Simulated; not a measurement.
# Bi4Pt2, PBE: a self-consistent calculation at fixed positions

Program: an electronic-structure code (development build), plane waves with its own PAW datasets. The cell is a known structure type with other elements put in, at an estimated volume. It was generated, and needn't be a real material.

## Input

Lengths are in Å, energies in eV and positions fractional. Keys for the starting density, mixing and convergence are left out.

```yaml
crystal:
  lattice:
    - [0.0, 4.283544, 0.0]
    - [6.420277, -2.141772, 0.0]
    - [1.243588, 0.0, -5.572639]
  atoms:
    - { symbol: Bi, position: [0.156, 0.312, 0.679] }
    - { symbol: Bi, position: [0.844, 0.688, 0.321] }
    - { symbol: Bi, position: [0.576, 0.152, 0.204] }
    - { symbol: Bi, position: [0.424, 0.848, 0.796] }
    - { symbol: Pt, position: [0.226, 0.452, 0.18] }
    - { symbol: Pt, position: [0.774, 0.548, 0.82] }
kpoints:
  mp_grid: { grid: [5, 3, 3], shift: [0.5, 0.0, 0.0] }
magnetization:
  spin_polarized: false
scf:
  occupations: { method: fermi_dirac, width: 0.0607 }
  lower_state_search: "off"
hamiltonian:
  pseudopotentials: { kind: paw }
  xc: pbe
basis:
  ecutwfc: 420
```

## Result

- Free energy: -74633.5507 eV per cell, -12438.9251 eV per atom (its zero depends on the PAW datasets)
- Energy extrapolated to zero smearing: -74633.5397 eV per cell
- Valence electrons: 96
- k-points at the start of the run: 23
- Spin: not polarised

Electrons near each atom are the smooth valence density's integral over a sphere (radii in Å: Bi 1.40, Pt 1.40). The spheres may overlap, only waves up to 11 Å⁻¹ are summed, and the values aren't ionic charges.

| Atom | Electrons |
|---|---|
| Bi 1 | 12.81 |
| Bi 2 | 12.81 |
| Bi 3 | 12.80 |
| Bi 4 | 12.80 |
| Pt 5 | 17.03 |
| Pt 6 | 17.03 |

Long-wave Fourier components of the smooth valence density, as its integral over the cell times exp(-iG·r), in electrons:

| h k l | d, Å | Re | Im |
|---|---|---|---|
| 0 1 0 | 6.266 | -25.4 | 0.00 |
| 0 0 1 | 5.573 | 9.59 | 0.00 |
| 0 1 1 | 4.704 | -11.1 | 0.00 |
| 1 0 0 | 4.053 | -2.69 | 0.00 |
| 1 -1 0 | 4.053 | -2.70 | 0.00 |
| 0 1 -1 | 3.776 | 1.88 | 0.00 |
| 1 0 1 | 3.394 | -7.74 | 0.00 |
| 1 -1 -1 | 3.394 | -7.73 | 0.00 |
| 1 0 -1 | 3.173 | -6.11 | 0.00 |
| 1 -1 1 | 3.173 | -6.11 | 0.00 |
| 0 2 0 | 3.133 | 1.44 | 0.00 |
| 0 2 1 | 3.027 | -2.18 | 0.00 |
| 1 1 0 | 2.991 | -27.0 | 0.00 |
| 1 -2 0 | 2.991 | -27.0 | 0.00 |

This state isn't known to be the ground state.
